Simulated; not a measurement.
# F6K2Na, PBE: a self-consistent calculation at fixed positions

Program: an electronic-structure code (development build), plane waves with its own PAW datasets. The cell is a crystal's, with a point defect. It was generated, and needn't be a real material.

## Input

Lengths are in Å, energies in eV and positions fractional. Keys for the starting density, mixing and convergence are left out.

```yaml
crystal:
  lattice:
    - [0.000497, 4.021798, 4.024931]
    - [4.029875, -0.001647, 4.027075]
    - [4.029015, 4.023082, -0.000786]
  atoms:
    - { symbol: F, position: [0.721448, 0.222347, 0.283345] }
    - { symbol: F, position: [0.216499, 0.794851, 0.203905] }
    - { symbol: F, position: [0.250776, 0.734774, 0.815103] }
    - { symbol: F, position: [0.789102, 0.224394, 0.794842] }
    - { symbol: F, position: [0.234785, 0.241742, 0.782869] }
    - { symbol: F, position: [0.783826, 0.804269, 0.240204] }
    - { symbol: K, position: [0.30537, 0.249311, 0.215709] }
    - { symbol: K, position: [0.731929, 0.734618, 0.754293] }
    - { symbol: Na, position: [0.476389, 0.551742, 0.491412] }
kpoints:
  mp_grid: { grid: [4, 4, 4], shift: [0.0, 0.0, 0.0] }
magnetization:
  spin_polarized: false
scf:
  occupations: { method: fermi_dirac }
  lower_state_search: "off"
hamiltonian:
  pseudopotentials: { kind: paw }
  xc: pbe
basis:
  ecutwfc: 420
```

## Result

- Free energy: -9409.2291 eV per cell, -1045.4699 eV per atom (its zero depends on the PAW datasets)
- Energy extrapolated to zero smearing: -9408.9251 eV per cell
- Valence electrons: 69
- k-points at the start of the run: 36
- Spin: not polarised

Electrons near each atom are the smooth valence density's integral over a sphere (radii in Å: F 0.96, K 1.40, Na 1.40). The spheres may overlap, only waves up to 11 Å⁻¹ are summed, and the values aren't ionic charges.

| Atom | Electrons |
|---|---|
| F 1 | 6.52 |
| F 2 | 6.49 |
| F 3 | 6.53 |
| F 4 | 6.48 |
| F 5 | 6.50 |
| F 6 | 6.49 |
| K 7 | 7.88 |
| K 8 | 7.86 |
| Na 9 | 8.60 |

Long-wave Fourier components of the smooth valence density, as its integral over the cell times exp(-iG·r), in electrons:

| h k l | d, Å | Re | Im |
|---|---|---|---|
| 0 1 0 | 4.651 | -2.13 | 1.88 |
| 0 0 1 | 4.650 | 0.50 | -0.69 |
| 1 1 1 | 4.648 | 3.72 | -0.28 |
| 1 0 0 | 4.648 | -6.98 | -1.05 |
| 0 1 1 | 4.029 | 6.85 | -4.99 |
| 1 1 0 | 4.026 | 8.02 | 3.56 |
| 1 0 1 | 4.023 | 8.01 | -2.35 |
| 1 2 1 | 2.849 | 6.67 | -0.04 |
| 1 0 -1 | 2.848 | 6.03 | -5.76 |
| 1 -1 0 | 2.847 | 5.67 | 2.42 |
| 0 1 -1 | 2.847 | 5.94 | 3.00 |
| 1 1 2 | 2.847 | 7.87 | 1.65 |
| 2 1 1 | 2.845 | 7.02 | 3.43 |
| 0 2 1 | 2.430 | -3.17 | 2.45 |

This state isn't known to be the ground state.
